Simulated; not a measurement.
# Sr2, a composed functional: a self-consistent calculation at fixed positions

Program: an electronic-structure code (development build), plane waves with its own PAW datasets. The cell is strained, with displaced atoms. It was generated, and needn't be a real material.

## Input

Lengths are in Å, energies in eV and positions fractional. Keys for the starting density, mixing and convergence are left out.

```yaml
crystal:
  lattice:
    - [0.075532, 4.305419, 4.732332]
    - [2.458914, -2.287474, 2.538696]
    - [2.467752, 2.329659, -2.50535]
  atoms:
    - { symbol: Sr, position: [0.998119, 0.028698, 0.021994] }
    - { symbol: Sr, position: [0.479296, 0.538281, 0.490693] }
kpoints:
  mp_grid: { grid: [2, 3, 3], shift: [0, 0, 0] }
magnetization:
  spin_polarized: false
scf:
  occupations: { method: fermi_dirac }
hamiltonian:
  pseudopotentials: { kind: paw }
  xc:
    exchange: pbe
    correlation: pbe
    exx: [{ coeff: 0.325, omega: 0.974 }, { coeff: 0.03 }]
basis:
  ecutwfc: 420
```

## Result

The hybrid ran on the mesh above. Its free energy and density were then corrected to a 3×5×5 mesh, by adding the change that a PBE run showed between the two meshes.

- Free energy: -7093.9587 eV per cell, -3546.9794 eV per atom (its zero depends on the PAW datasets)
- Valence electrons: 20
- k-points at the start of the run: 10
- Spin: not polarised

Electrons near each atom are the smooth valence density's integral over a sphere (radii in Å: Sr 1.40). The spheres may overlap, only waves up to 11 Å⁻¹ are summed, and the values aren't ionic charges.

| Atom | Electrons |
|---|---|
| Sr 1 | 7.96 |
| Sr 2 | 7.96 |

Long-wave Fourier components of the smooth valence density, as its integral over the cell times exp(-iG·r), in electrons:

| h k l | d, Å | Re | Im |
|---|---|---|---|
| 1 0 0 | 6.370 | 0.07 | -0.96 |
| 0 0 1 | 3.999 | -0.05 | -1.16 |
| 0 1 0 | 3.983 | 0.07 | 0.35 |
| 1 1 0 | 3.492 | 10.5 | -1.47 |
| 1 0 -1 | 3.442 | 10.4 | 1.15 |
| 0 1 -1 | 3.405 | 10.2 | -1.76 |
| 1 0 1 | 3.335 | 10.1 | 0.31 |
| 1 -1 0 | 3.273 | 9.61 | 2.77 |
| 2 0 0 | 3.185 | 9.62 | 1.37 |
| 1 1 -1 | 3.124 | 0.07 | 0.68 |
| 1 -1 1 | 2.895 | 0.39 | -1.59 |
| 2 1 0 | 2.580 | -0.04 | -0.66 |
| 2 0 -1 | 2.535 | 0.02 | -0.13 |
| 0 1 1 | 2.463 | 6.96 | -1.78 |

This state isn't known to be the ground state.
